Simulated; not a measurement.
# Ag5Eu, PBE with spin-orbit coupling: a self-consistent calculation at fixed positions

Program: an electronic-structure code (development build), plane waves with its own PAW datasets. The cell is strained, with displaced atoms. It was generated, and needn't be a real material.

## Input

Lengths are in Å, energies in eV and positions fractional. Keys for the starting density, mixing and convergence are left out.

```yaml
crystal:
  lattice:
    - [5.548278, 0.005348, 0.00918]
    - [-2.769507, 4.823212, -0.031027]
    - [0.007585, -0.025224, 4.574034]
  atoms:
    - { symbol: Ag, position: [0.354409, 0.706302, 0.985041] }
    - { symbol: Ag, position: [0.692632, 0.368759, 0.006484] }
    - { symbol: Ag, position: [0.507254, 0.95412, 0.500205] }
    - { symbol: Ag, position: [0.546736, 0.540979, 0.511045] }
    - { symbol: Ag, position: [0.96534, 0.467937, 0.496379] }
    - { symbol: Eu, position: [0.042824, 0.027512, 0.0302], spin: 7, spin_axis: [1.0, 0.00096, 0.00165] }
kpoints:
  mp_grid: { grid: [4, 4, 4], shift: [0.5, 0.0, 0.0] }
magnetization:
  noncollinear: true
  spin_orbit: true
scf:
  occupations: { method: fermi_dirac, width: 0.0735 }
hamiltonian:
  pseudopotentials: { kind: paw_fr }
  xc: pbe
basis:
  ecutwfc: 420
```

## Result

- Free energy: -46740.3755 eV per cell, -7790.0626 eV per atom (its zero depends on the PAW datasets)
- Energy extrapolated to zero smearing: -46740.3408 eV per cell
- Valence electrons: 112
- k-points at the start of the run: 64
- Spin: spinor wavefunctions
- Total spin moment of the cell: about (-0.1, 0.1, -7.0) μB

Electrons near each atom are the smooth valence density's integral over a sphere (radii in Å: Ag 1.40, Eu 1.40). The spheres may overlap, only waves up to 11 Å⁻¹ are summed, and the values aren't ionic charges. The spin moments are the program's own, under a smooth weight round each atom that overlaps its neighbours', so an atom can show some of a neighbour's spin and they needn't add up to the total.

| Atom | Electrons | Spin moment (x, y, z), μB |
|---|---|---|
| Ag 1 | 18.21 | 0.00, 0.00, -0.01 |
| Ag 2 | 18.19 | 0.00, 0.00, -0.01 |
| Ag 3 | 18.29 | 0.00, 0.00, -0.01 |
| Ag 4 | 18.28 | 0.00, 0.00, -0.01 |
| Ag 5 | 18.22 | 0.00, 0.00, 0.00 |
| Eu 6 | 14.73 | -0.06, 0.08, -6.36 |

Long-wave Fourier components of the smooth valence density, as its integral over the cell times exp(-iG·r), in electrons:

| h k l | d, Å | Re | Im |
|---|---|---|---|
| 0 1 0 | 4.826 | -18.2 | 6.86 |
| 1 0 0 | 4.814 | -18.5 | 7.67 |
| 1 -1 0 | 4.806 | -18.9 | 1.67 |
| 0 0 1 | 4.574 | -3.18 | -0.84 |
| 0 1 -1 | 3.338 | 13.0 | -0.81 |
| 1 -1 1 | 3.327 | 7.36 | -7.28 |
| 1 0 -1 | 3.320 | 9.43 | -4.52 |
| 1 0 1 | 3.312 | 11.0 | -11.9 |
| 0 1 1 | 3.302 | 8.40 | -5.81 |
| 1 -1 -1 | 3.300 | 10.6 | -4.74 |
| 1 1 0 | 2.785 | 18.0 | -26.7 |
| 1 -2 0 | 2.781 | 21.9 | 10.4 |
| 2 -1 0 | 2.774 | 20.3 | -7.93 |
| 0 2 0 | 2.413 | 25.0 | 6.95 |

This state isn't known to be the ground state.
